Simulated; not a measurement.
# Mn2Na2, PBE: a self-consistent calculation at fixed positions

Program: an electronic-structure code (development build), plane waves with its own PAW datasets. The cell is a known structure type with other elements put in, at an estimated volume. It was generated, and needn't be a real material.

## Input

Lengths are in Å, energies in eV and positions fractional. Keys for the starting density, mixing and convergence are left out.

```yaml
crystal:
  lattice:
    - [3.989513, 0.0, 0.0]
    - [-1.994757, 3.45502, 0.0]
    - [0.0, 0.0, 5.678098]
  atoms:
    - { symbol: Mn, position: [0.0, 0.0, 0.0] }
    - { symbol: Mn, position: [0.0, 0.0, 0.5] }
    - { symbol: Na, position: [0.33333, 0.66667, 0.25] }
    - { symbol: Na, position: [0.66666, 0.33333, 0.75] }
kpoints:
  mp_grid: { grid: [5, 5, 3], shift: [0.0, 0.0, 0.0] }
magnetization:
  spin_polarized: false
scf:
  occupations: { method: fermi_dirac, width: 0.0332 }
  lower_state_search: "off"
hamiltonian:
  pseudopotentials: { kind: paw }
  xc: pbe
basis:
  ecutwfc: 420
```

## Result

- Free energy: -10761.2740 eV per cell, -2690.3185 eV per atom (its zero depends on the PAW datasets)
- Energy extrapolated to zero smearing: -10761.2362 eV per cell
- Valence electrons: 48
- k-points at the start of the run: 10
- Spin: not polarised

Electrons near each atom are the smooth valence density's integral over a sphere (radii in Å: Mn 1.40, Na 1.40). The spheres may overlap, only waves up to 11 Å⁻¹ are summed, and the values aren't ionic charges.

| Atom | Electrons |
|---|---|
| Mn 1 | 14.06 |
| Mn 2 | 14.06 |
| Na 3 | 8.60 |
| Na 4 | 8.60 |

Long-wave Fourier components of the smooth valence density, as its integral over the cell times exp(-iG·r), in electrons:

| h k l | d, Å | Re | Im |
|---|---|---|---|
| 0 1 0 | 3.455 | 15.4 | 0.00 |
| 1 -1 0 | 3.455 | 15.4 | 0.00 |
| 1 0 0 | 3.455 | 15.4 | 0.00 |
| 0 1 1 | 2.952 | 11.4 | 0.00 |
| 0 1 -1 | 2.952 | -11.4 | 0.00 |
| 1 -1 1 | 2.952 | 11.4 | 0.00 |
| 1 -1 -1 | 2.952 | -11.4 | 0.00 |
| 1 0 1 | 2.952 | -11.4 | 0.00 |
| 1 0 -1 | 2.952 | 11.4 | 0.00 |
| 0 0 2 | 2.839 | 6.89 | 0.00 |
| 0 1 2 | 2.193 | 22.1 | 0.00 |
| 0 1 -2 | 2.193 | 22.1 | 0.00 |
| 1 0 2 | 2.193 | 22.1 | 0.00 |
| 1 0 -2 | 2.193 | 22.1 | 0.00 |

This state isn't known to be the ground state.
